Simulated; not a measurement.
# ZnCl2, r2SCAN +U with spin-orbit coupling: a self-consistent calculation at fixed positions

Program: an electronic-structure code (development build), plane waves with its own PAW datasets. The cell is a known structure type with other elements put in, then strained and with its atoms displaced. It was generated, and needn't be a real material.

## Input

Lengths are in Å, energies in eV and positions fractional. Keys for the starting density, mixing and convergence are left out.

```yaml
crystal:
  lattice:
    - [3.751375, 0.004664, -0.011448]
    - [-1.871648, 3.271068, 0.011248]
    - [-0.020926, -2.172104, 5.954795]
  atoms:
    - { symbol: Zn, position: [0.972567, 0.987765, 0.018172] }
    - { symbol: Cl, position: [0.225762, 0.472799, 0.74064] }
    - { symbol: Cl, position: [0.772762, 0.470966, 0.257317] }
kpoints:
  mp_grid: { grid: [6, 6, 3], shift: [0.5, 0.0, 0.5] }
magnetization:
  noncollinear: true
  spin_orbit: true
scf:
  occupations: { method: fermi_dirac }
hamiltonian:
  pseudopotentials: { kind: paw_fr }
  xc: r2scan
  hubbard:
    projectors: all-electron-ortho-atomic
    sites: [{ species: Zn, l: d, u_eff: 4.35 }]
basis:
  ecutwfc: 500
```

## Result

- Free energy: -5493.1937 eV per cell, -1831.0646 eV per atom (its zero depends on the PAW datasets)
- Energy extrapolated to zero smearing: -5493.1937 eV per cell
- Valence electrons: 26
- k-points at the start of the run: 54
- Spin: spinor wavefunctions, with every site's spin moment under 0.01 μB

Electrons near each atom are the smooth valence density's integral over a sphere (radii in Å: Zn 1.40, Cl 1.28). The spheres may overlap, only waves up to 11 Å⁻¹ are summed, and the values aren't ionic charges.

| Atom | Electrons |
|---|---|
| Zn 1 | 10.76 |
| Cl 2 | 6.13 |
| Cl 3 | 6.17 |

Eigenvalues of the Hubbard occupation matrices (spin and orbital together):

- Zn 1 3d: 1.00 1.00 1.00 1.00 1.00 1.00 1.00 1.00 1.00 1.00

Long-wave Fourier components of the smooth valence density, as the integral over the cell of the density times exp(-iG·r), in electrons:

| h k l | d, Å | Re | Im |
|---|---|---|---|
| 0 0 1 | 5.958 | 9.87 | -1.15 |
| 0 1 -1 | 3.218 | 8.88 | 1.71 |
| 1 0 0 | 3.204 | 9.57 | 1.48 |
| 1 -1 0 | 3.203 | 7.37 | 1.03 |
| 0 1 0 | 3.077 | 1.29 | -0.64 |
| 1 0 -1 | 3.065 | 0.93 | 2.43 |
| 1 -1 1 | 3.049 | 1.49 | 1.02 |
| 0 0 2 | 2.979 | 1.23 | -1.99 |
| 1 -1 -1 | 2.638 | 13.1 | 0.64 |
| 0 1 -2 | 2.636 | 13.0 | 3.27 |
| 1 0 1 | 2.628 | 13.3 | 0.51 |
| 0 1 1 | 2.418 | 7.49 | -0.26 |
| 1 0 -2 | 2.413 | 6.47 | 2.90 |
| 1 -1 2 | 2.397 | 8.37 | -1.14 |

This state isn't known to be the ground state.
